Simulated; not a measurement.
# Y4F4S4, r2SCAN: a self-consistent calculation at fixed positions

Program: an electronic-structure code (development build), plane waves with its own PAW datasets. The cell matches entry 2107145 of the Crystallography Open Database, at 1.036 times its volume per atom.

## Input

Lengths are in Å, energies in eV and positions fractional. Keys for the starting density, mixing and convergence are left out.

```yaml
crystal:
  lattice:
    - [4.110011, 0.0, 0.0]
    - [-2.055005, 3.559379, 0.0]
    - [0.0, 0.0, 16.890303]
  atoms:
    - { symbol: "Y", position: [0.0, 0.0, 0.0] }
    - { symbol: "Y", position: [0.0, 0.0, 0.5] }
    - { symbol: F, position: [0.0, 0.0, 0.25] }
    - { symbol: F, position: [0.0, 0.0, 0.75] }
    - { symbol: "Y", position: [0.3333, 0.6667, 0.25] }
    - { symbol: "Y", position: [0.6666, 0.3333, 0.75] }
    - { symbol: F, position: [0.3333, 0.6667, 0.75] }
    - { symbol: F, position: [0.6666, 0.3333, 0.25] }
    - { symbol: S, position: [0.3333, 0.6667, 0.0852] }
    - { symbol: S, position: [0.6666, 0.3333, 0.5852] }
    - { symbol: S, position: [0.3333, 0.6667, 0.4148] }
    - { symbol: S, position: [0.6667, 0.3334, 0.9148] }
kpoints:
  mp_grid: { grid: [5, 5, 1], shift: [0.0, 0.0, 0.0] }
magnetization:
  spin_polarized: false
scf:
  occupations: { method: fermi_dirac }
  lower_state_search: "off"
hamiltonian:
  pseudopotentials: { kind: paw }
  xc: r2scan
basis:
  ecutwfc: 500
```

## Result

- Free energy: -22329.2511 eV per cell, -1860.7709 eV per atom (its zero depends on the PAW datasets)
- Energy extrapolated to zero smearing: -22329.2511 eV per cell
- Valence electrons: 96
- k-points at the start of the run: 13
- Spin: not polarised

Electrons near each atom are the smooth valence density's integral over a sphere (radii in Å: Y 1.40, F 0.96, S 1.32). The spheres may overlap, only waves up to 11 Å⁻¹ are summed, and the values aren't ionic charges.

| Atom | Electrons |
|---|---|
| Y 1 | 8.73 |
| Y 2 | 8.73 |
| F 3 | 6.77 |
| F 4 | 6.77 |
| Y 5 | 8.65 |
| Y 6 | 8.65 |
| F 7 | 6.77 |
| F 8 | 6.77 |
| S 9 | 5.44 |
| S 10 | 5.43 |
| S 11 | 5.43 |
| S 12 | 5.44 |

Long-wave Fourier components of the smooth valence density, as its integral over the cell times exp(-iG·r), in electrons:

| h k l | d, Å | Re | Im |
|---|---|---|---|
| 0 0 2 | 8.445 | -16.7 | 0.00 |
| 0 0 4 | 4.223 | 44.3 | 0.00 |
| 0 1 0 | 3.559 | 5.15 | 0.00 |
| 1 0 0 | 3.559 | 5.14 | 0.00 |
| 1 -1 0 | 3.559 | 5.14 | -0.01 |
| 0 1 1 | 3.483 | 6.08 | 0.00 |
| 0 1 -1 | 3.483 | -6.08 | 0.00 |
| 1 0 1 | 3.483 | -6.08 | 0.00 |
| 1 0 -1 | 3.483 | 6.08 | 0.00 |
| 1 -1 1 | 3.483 | 6.08 | 0.00 |
| 1 -1 -1 | 3.483 | -6.08 | 0.00 |
| 0 1 2 | 3.280 | 8.29 | 0.00 |
| 0 1 -2 | 3.280 | 8.29 | 0.00 |
| 1 0 2 | 3.280 | 8.29 | 0.00 |

This state isn't known to be the ground state.
